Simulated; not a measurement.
# TeK2Cl6Br, a composed functional: a self-consistent calculation at fixed positions

Program: an electronic-structure code (development build), plane waves with its own PAW datasets. The cell is a crystal's, with a point defect. It was generated, and needn't be a real material.

## Input

Lengths are in Å, energies in eV and positions fractional. Keys for the starting density, mixing and convergence are left out.

```yaml
crystal:
  lattice:
    - [-0.323107, 7.635761, -0.076065]
    - [7.411126, -0.323107, 0.109992]
    - [3.466233, 3.710113, -5.157936]
  atoms:
    - { symbol: Te, position: [0.005093, 0.953479, 0.008158] }
    - { symbol: K, position: [0.26417, 0.754541, 0.483173] }
    - { symbol: K, position: [0.748806, 0.263812, 0.549029] }
    - { symbol: Cl, position: [0.244771, 0.230483, 0.529775] }
    - { symbol: Cl, position: [0.735907, 0.767465, 0.516102] }
    - { symbol: Cl, position: [0.275755, 0.256807, 0.023877] }
    - { symbol: Cl, position: [0.230156, 0.708791, 0.053067] }
    - { symbol: Cl, position: [0.76351, 0.733313, 0.009178] }
    - { symbol: Cl, position: [0.744531, 0.293059, 0.98742] }
    - { symbol: Br, position: [0.499822, 0.439909, 0.973318] }
kpoints:
  mp_grid: { grid: [3, 3, 4], shift: [0.5, 0.5, 0.0] }
magnetization:
  spin_polarized: false
scf:
  occupations: { method: fermi_dirac, width: 0.0419 }
  lower_state_search: "off"
hamiltonian:
  pseudopotentials: { kind: paw }
  xc: { exchange: b88, correlation: pbe }
total_charge: -1
basis:
  ecutwfc: 420
```

## Result

- Free energy: -19377.9145 eV per cell, -1937.7914 eV per atom (its zero depends on the PAW datasets)
- Energy extrapolated to zero smearing: -19377.9018 eV per cell
- Valence electrons: 84
- k-points at the start of the run: 19
- Spin: not polarised

Electrons near each atom are the smooth valence density's integral over a sphere (radii in Å: Te 1.40, K 1.40, Cl 1.28, Br 1.40). The spheres may overlap, only waves up to 11 Å⁻¹ are summed, and the values aren't ionic charges.

| Atom | Electrons |
|---|---|
| Te 1 | 14.15 |
| K 2 | 7.78 |
| K 3 | 7.79 |
| Cl 4 | 6.26 |
| Cl 5 | 6.28 |
| Cl 6 | 6.70 |
| Cl 7 | 6.26 |
| Cl 8 | 6.31 |
| Cl 9 | 6.32 |
| Br 10 | 6.97 |

Long-wave Fourier components of the smooth valence density, as its integral over the cell times exp(-iG·r), in electrons:

| h k l | d, Å | Re | Im |
|---|---|---|---|
| 1 0 1 | 6.187 | 3.80 | -1.45 |
| 0 1 0 | 6.096 | 4.86 | 1.93 |
| 1 0 0 | 6.079 | 7.23 | -0.25 |
| 0 1 1 | 5.933 | 8.93 | 0.17 |
| 1 -1 0 | 5.544 | 14.8 | -8.41 |
| 0 0 1 | 5.173 | 15.5 | 0.56 |
| 1 1 1 | 5.090 | 15.4 | 8.53 |
| 1 -1 1 | 3.850 | 17.4 | -7.03 |
| 2 0 1 | 3.807 | 18.1 | -0.13 |
| 1 -1 -1 | 3.718 | 16.2 | -7.64 |
| 0 2 1 | 3.694 | 14.2 | 6.34 |
| 1 1 0 | 3.641 | 16.5 | 3.80 |
| 1 1 2 | 3.615 | 15.5 | 3.71 |
| 2 -1 1 | 3.353 | 11.4 | -3.19 |

This state isn't known to be the ground state.
